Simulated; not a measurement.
# O4K2F2S2, PBE: a self-consistent calculation at fixed positions

Program: an electronic-structure code (development build), plane waves with its own PAW datasets. The cell is strained, with displaced atoms. It was generated, and needn't be a real material.

## Input

Lengths are in Å, energies in eV and positions fractional. Keys for the starting density, mixing and convergence are left out.

```yaml
crystal:
  lattice:
    - [6.998486, -0.144959, 0.049668]
    - [-0.117912, 5.642526, 0.196474]
    - [-1.394292, 0.183466, 4.46915]
  atoms:
    - { symbol: O, position: [0.697532, 0.03053, 0.343381] }
    - { symbol: O, position: [0.308143, 0.519941, 0.673644] }
    - { symbol: O, position: [0.30256, 0.969913, 0.655301] }
    - { symbol: O, position: [0.677467, 0.47126, 0.334445] }
    - { symbol: K, position: [0.287644, 0.247532, 0.135442] }
    - { symbol: K, position: [0.705814, 0.742041, 0.850866] }
    - { symbol: F, position: [0.880998, 0.242698, 0.791335] }
    - { symbol: F, position: [0.113855, 0.749533, 0.216433] }
    - { symbol: S, position: [0.829229, 0.253236, 0.417625] }
    - { symbol: S, position: [0.171933, 0.750132, 0.580682] }
kpoints:
  mp_grid: { grid: [3, 3, 4], shift: [0.5, 0.5, 0.0] }
magnetization:
  spin_polarized: false
scf:
  occupations: { method: fermi_dirac }
  lower_state_search: "off"
hamiltonian:
  pseudopotentials: { kind: paw }
  xc: pbe
basis:
  ecutwfc: 420
```

## Result

- Free energy: -8767.7895 eV per cell, -876.7789 eV per atom (its zero depends on the PAW datasets)
- Energy extrapolated to zero smearing: -8767.7895 eV per cell
- Valence electrons: 68
- k-points at the start of the run: 19
- Spin: not polarised

Electrons near each atom are the smooth valence density's integral over a sphere (radii in Å: O 0.95, K 1.40, F 0.96, S 1.32). The spheres may overlap, only waves up to 11 Å⁻¹ are summed, and the values aren't ionic charges.

| Atom | Electrons |
|---|---|
| O 1 | 5.81 |
| O 2 | 5.74 |
| O 3 | 5.84 |
| O 4 | 5.72 |
| K 5 | 7.83 |
| K 6 | 7.82 |
| F 7 | 6.75 |
| F 8 | 6.78 |
| S 9 | 7.27 |
| S 10 | 7.54 |

Long-wave Fourier components of the smooth valence density, as its integral over the cell times exp(-iG·r), in electrons:

| h k l | d, Å | Re | Im |
|---|---|---|---|
| 1 0 0 | 6.695 | 2.26 | -0.13 |
| 0 1 0 | 5.629 | -0.20 | -0.33 |
| 0 0 1 | 4.471 | -6.59 | 0.39 |
| 1 -1 0 | 4.350 | -4.35 | -0.10 |
| 1 0 -1 | 4.344 | -1.30 | -0.15 |
| 1 1 0 | 4.268 | 6.38 | 0.03 |
| 0 1 1 | 3.626 | -4.37 | -0.71 |
| 1 -1 -1 | 3.580 | 21.9 | -0.03 |
| 0 1 -1 | 3.388 | 2.62 | -0.35 |
| 2 0 0 | 3.347 | -25.2 | -0.93 |
| 1 1 -1 | 3.313 | -20.3 | 0.00 |
| 1 0 1 | 3.303 | 3.31 | -0.35 |
| 2 0 -1 | 3.153 | 18.8 | 1.62 |
| 1 1 1 | 2.902 | 0.19 | -0.56 |

This state isn't known to be the ground state.
